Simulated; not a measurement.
# Ga4La, r2SCAN: a self-consistent calculation at fixed positions

Program: an electronic-structure code (development build), plane waves with its own PAW datasets. The cell is a known structure type with other elements put in, at an estimated volume. It was generated, and needn't be a real material.

## Input

Lengths are in Å, energies in eV and positions fractional. Keys for the starting density, mixing and convergence are left out.

```yaml
crystal:
  lattice:
    - [0.0, 4.414303, 0.0]
    - [4.414303, 0.0, 0.0]
    - [2.207152, 2.207152, -5.881563]
  atoms:
    - { symbol: Ga, position: [0.75, 0.25, 0.5] }
    - { symbol: Ga, position: [0.25, 0.75, 0.5] }
    - { symbol: La, position: [0.0, 0.0, 0.0] }
    - { symbol: Ga, position: [0.3888, 0.3888, 0.2224] }
    - { symbol: Ga, position: [0.6112, 0.6112, 0.7776] }
kpoints:
  mp_grid: { grid: [4, 4, 3], shift: [0.5, 0.5, 0.5] }
magnetization:
  spin_polarized: false
scf:
  occupations: { method: fermi_dirac, width: 0.1386 }
  lower_state_search: "off"
hamiltonian:
  pseudopotentials: { kind: paw }
  xc: r2scan
basis:
  ecutwfc: 500
```

## Result

- Free energy: -21428.1516 eV per cell, -4285.6303 eV per atom (its zero depends on the PAW datasets)
- Energy extrapolated to zero smearing: -21428.0807 eV per cell
- Valence electrons: 63
- k-points at the start of the run: 16
- Spin: not polarised

Electrons near each atom are the smooth valence density's integral over a sphere (radii in Å: Ga 1.40, La 1.40). The spheres may overlap, only waves up to 11 Å⁻¹ are summed, and the values aren't ionic charges.

| Atom | Electrons |
|---|---|
| Ga 1 | 11.89 |
| Ga 2 | 11.89 |
| La 3 | 8.09 |
| Ga 4 | 12.01 |
| Ga 5 | 12.01 |

Long-wave Fourier components of the smooth valence density, as its integral over the cell times exp(-iG·r), in electrons:

| h k l | d, Å | Re | Im |
|---|---|---|---|
| 0 0 1 | 5.882 | -11.1 | 0.00 |
| 0 1 0 | 4.133 | -10.1 | 0.00 |
| 1 0 0 | 4.133 | -10.1 | 0.00 |
| 0 1 1 | 4.133 | -10.1 | 0.00 |
| 1 0 1 | 4.133 | -10.1 | 0.00 |
| 1 1 1 | 3.121 | 4.10 | 0.00 |
| 1 -1 0 | 3.121 | 4.09 | 0.00 |
| 0 0 2 | 2.941 | 4.75 | 0.00 |
| 0 1 2 | 2.932 | 12.8 | 0.00 |
| 0 1 -1 | 2.932 | 12.8 | 0.00 |
| 1 0 2 | 2.932 | 12.8 | 0.00 |
| 1 0 -1 | 2.932 | 12.8 | 0.00 |
| 1 1 0 | 2.757 | 23.7 | 0.00 |
| 1 1 2 | 2.757 | 23.7 | 0.00 |

This state isn't known to be the ground state.
